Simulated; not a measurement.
# RuF2, PBE with spin-orbit coupling: a self-consistent calculation at fixed positions

Program: an electronic-structure code (development build), plane waves with its own PAW datasets. The cell is a known structure type with other elements put in, at an estimated volume. It was generated, and needn't be a real material.

## Input

Lengths are in Å, energies in eV and positions fractional. Keys for the starting density, mixing and convergence are left out.

```yaml
crystal:
  lattice:
    - [0.0, 2.54657884, 2.54657884]
    - [2.54657884, 0.0, 2.54657884]
    - [2.54657884, 2.54657884, 0.0]
  atoms:
    - { symbol: Ru, position: [0.0, 0.0, 0.0], spin: 2, spin_axis: [0.0, 0.70711, 0.70711] }
    - { symbol: F, position: [0.25, 0.25, 0.25] }
    - { symbol: F, position: [0.75, 0.75, 0.75] }
kpoints:
  mp_grid: { grid: [6, 6, 6], shift: [0.0, 0.0, 0.0] }
magnetization:
  noncollinear: true
  spin_orbit: true
scf:
  occupations: { method: cold, width: 0.0909 }
hamiltonian:
  pseudopotentials: { kind: paw_fr }
  xc: pbe
basis:
  ecutwfc: 420
```

## Result

- Free energy: -7493.2399 eV per cell, -2497.7466 eV per atom (its zero depends on the PAW datasets)
- Energy extrapolated to zero smearing: -7493.2398 eV per cell
- Valence electrons: 30
- k-points at the start of the run: 46
- Spin: spinor wavefunctions
- Total spin moment of the cell: about (0.0, 1.4, 1.4) μB

Electrons near each atom are the smooth valence density's integral over a sphere (radii in Å: Ru 1.40, F 0.96). The spheres may overlap, only waves up to 11 Å⁻¹ are summed, and the values aren't ionic charges. The spin moments are the program's own, under a smooth weight round each atom that overlaps its neighbours', so an atom can show some of a neighbour's spin and they needn't add up to the total.

| Atom | Electrons | Spin moment (x, y, z), μB |
|---|---|---|
| Ru 1 | 14.87 | 0.00, 1.07, 1.07 |
| F 2 | 6.73 | 0.00, 0.20, 0.20 |
| F 3 | 6.73 | 0.00, 0.20, 0.20 |

Long-wave Fourier components of the smooth valence density, as its integral over the cell times exp(-iG·r), in electrons:

| h k l | d, Å | Re | Im |
|---|---|---|---|
| 0 0 1 | 2.941 | 9.45 | 0.00 |
| 0 1 0 | 2.941 | 9.45 | 0.00 |
| 1 0 0 | 2.941 | 9.45 | 0.00 |
| 1 1 1 | 2.941 | 9.45 | 0.00 |
| 0 1 1 | 2.547 | -1.58 | 0.00 |
| 1 0 1 | 2.547 | -1.58 | 0.00 |
| 1 1 0 | 2.547 | -1.58 | 0.00 |
| 0 1 -1 | 1.801 | 11.8 | 0.00 |
| 1 0 -1 | 1.801 | 11.8 | 0.00 |
| 1 1 2 | 1.801 | 11.8 | 0.00 |
| 1 -1 0 | 1.801 | 11.8 | 0.00 |
| 1 2 1 | 1.801 | 11.8 | 0.00 |
| 2 1 1 | 1.801 | 11.8 | 0.00 |
| 0 1 2 | 1.536 | 3.41 | 0.00 |

This state isn't known to be the ground state.
